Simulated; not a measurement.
# Cs4O6Tb2, r2SCAN: a self-consistent calculation at fixed positions

Program: an electronic-structure code (development build), plane waves with its own PAW datasets. The cell is a known structure type with other elements put in, then strained and with its atoms displaced. It was generated, and needn't be a real material.

## Input

Lengths are in Å, energies in eV and positions fractional. Keys for the starting density, mixing and convergence are left out.

```yaml
crystal:
  lattice:
    - [5.713508, 3.755724, -0.050315]
    - [5.728619, -3.778031, 0.005567]
    - [0.025016, 0.04612, -6.3434]
  atoms:
    - { symbol: Cs, position: [0.475102, 0.188876, 0.750686] }
    - { symbol: Cs, position: [0.519432, 0.80496, 0.245876] }
    - { symbol: Cs, position: [0.817651, 0.518885, 0.752195] }
    - { symbol: Cs, position: [0.189552, 0.484008, 0.2474] }
    - { symbol: O, position: [0.361649, 0.64367, 0.853375] }
    - { symbol: O, position: [0.644738, 0.364694, 0.344911] }
    - { symbol: O, position: [0.124827, 0.140537, 0.98684] }
    - { symbol: O, position: [0.865906, 0.866398, 0.505094] }
    - { symbol: O, position: [0.866459, 0.874743, 0.004803] }
    - { symbol: O, position: [0.131839, 0.140832, 0.490034] }
    - { symbol: Tb, position: [0.092283, 0.89987, 0.751141] }
    - { symbol: Tb, position: [0.919065, 0.092022, 0.250593] }
kpoints:
  mp_grid: { grid: [3, 3, 3], shift: [0.5, 0.5, 0.5] }
magnetization:
  spin_polarized: false
scf:
  occupations: { method: fermi_dirac }
  lower_state_search: standard
hamiltonian:
  pseudopotentials: { kind: paw }
  xc: r2scan
basis:
  ecutwfc: 500
```

## Result

- Free energy: -46066.8586 eV per cell, -3838.9049 eV per atom (its zero depends on the PAW datasets)
- Energy extrapolated to zero smearing: -46066.6712 eV per cell
- Valence electrons: 110
- k-points at the start of the run: 14
- Spin: not polarised

Electrons near each atom are the smooth valence density's integral over a sphere (radii in Å: Cs 1.40, O 0.95, Tb 1.40). The spheres may overlap, only waves up to 11 Å⁻¹ are summed, and the values aren't ionic charges.

| Atom | Electrons |
|---|---|
| Cs 1 | 6.71 |
| Cs 2 | 6.71 |
| Cs 3 | 6.71 |
| Cs 4 | 6.71 |
| O 5 | 5.58 |
| O 6 | 5.55 |
| O 7 | 5.59 |
| O 8 | 5.58 |
| O 9 | 5.60 |
| O 10 | 5.58 |
| Tb 11 | 16.94 |
| Tb 12 | 16.94 |

Long-wave Fourier components of the smooth valence density, as the integral over the cell of the density times exp(-iG·r), in electrons:

| h k l | d, Å | Re | Im |
|---|---|---|---|
| 0 0 1 | 6.343 | 0.71 | -0.04 |
| 0 1 0 | 6.304 | 26.2 | 0.54 |
| 1 0 0 | 6.280 | 28.3 | -0.91 |
| 1 1 0 | 5.721 | 28.6 | -0.85 |
| 1 0 1 | 4.500 | 13.7 | -5.24 |
| 0 1 -1 | 4.489 | 14.7 | 4.91 |
| 0 1 1 | 4.453 | -14.5 | 5.16 |
| 1 0 -1 | 4.426 | -13.9 | -4.75 |
| 1 1 1 | 4.265 | -1.04 | -0.73 |
| 1 1 -1 | 4.232 | 2.45 | 0.74 |
| 1 -1 0 | 3.767 | 25.3 | 0.45 |
| 1 2 0 | 3.408 | 6.59 | 1.72 |
| 2 1 0 | 3.397 | 9.38 | -0.62 |
| 1 -1 1 | 3.260 | 27.9 | 4.56 |

This state isn't known to be the ground state. Spin polarisation was switched off, and a magnetic state may lie much lower.
